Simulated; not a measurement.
# Si2PrRh2, PBE: a self-consistent calculation at fixed positions

Program: an electronic-structure code (development build), plane waves with its own PAW datasets. The cell is a known structure type with other elements put in, then strained and with its atoms displaced. It was generated, and needn't be a real material.

## Input

Lengths are in Å, energies in eV and positions fractional. Keys for the starting density, mixing and convergence are left out.

```yaml
crystal:
  lattice:
    - [-0.060808, 3.809416, -0.13388]
    - [4.133088, -0.060808, 0.198016]
    - [1.786889, 2.042825, -5.231558]
  atoms:
    - { symbol: Si, position: [0.335436, 0.386333, 0.289072] }
    - { symbol: Si, position: [0.639285, 0.642176, 0.737268] }
    - { symbol: Pr, position: [0.994102, 0.00641, 0.016464] }
    - { symbol: Rh, position: [0.71599, 0.27629, 0.502145] }
    - { symbol: Rh, position: [0.276855, 0.751234, 0.500215] }
kpoints:
  mp_grid: { grid: [5, 5, 4], shift: [0.0, 0.5, 0.5] }
magnetization:
  spin_polarized: false
scf:
  occupations: { method: fermi_dirac }
  lower_state_search: "off"
hamiltonian:
  pseudopotentials: { kind: paw }
  xc: pbe
basis:
  ecutwfc: 420
```

## Result

- Free energy: -21015.2860 eV per cell, -4203.0572 eV per atom (its zero depends on the PAW datasets)
- Energy extrapolated to zero smearing: -21015.0628 eV per cell
- Valence electrons: 55
- k-points at the start of the run: 50
- Spin: not polarised

Electrons near each atom are the smooth valence density's integral over a sphere (radii in Å: Si 1.40, Pr 1.40, Rh 1.40). The spheres may overlap, only waves up to 11 Å⁻¹ are summed, and the values aren't ionic charges.

| Atom | Electrons |
|---|---|
| Si 1 | 4.36 |
| Si 2 | 4.02 |
| Pr 3 | 10.46 |
| Rh 4 | 16.87 |
| Rh 5 | 16.87 |

Long-wave Fourier components of the smooth valence density, as its integral over the cell times exp(-iG·r), in electrons:

| h k l | d, Å | Re | Im |
|---|---|---|---|
| 0 0 1 | 5.237 | -20.3 | -0.71 |
| 0 1 0 | 3.961 | 2.98 | 0.11 |
| 0 1 1 | 3.716 | 7.26 | -0.87 |
| 1 0 1 | 3.651 | 9.25 | -0.40 |
| 1 0 0 | 3.502 | 0.41 | -0.01 |
| 1 -1 0 | 2.830 | -12.7 | -1.42 |
| 0 1 -1 | 2.795 | 8.00 | 0.19 |
| 1 1 1 | 2.758 | -13.3 | 0.73 |
| 1 0 2 | 2.659 | 2.31 | -0.92 |
| 0 0 2 | 2.619 | 21.8 | -0.94 |
| 1 -1 1 | 2.616 | 22.5 | 1.71 |
| 0 1 2 | 2.548 | 3.49 | -1.15 |
| 1 0 -1 | 2.492 | 8.45 | 0.83 |
| 1 1 0 | 2.456 | 21.2 | -1.12 |

This state isn't known to be the ground state.
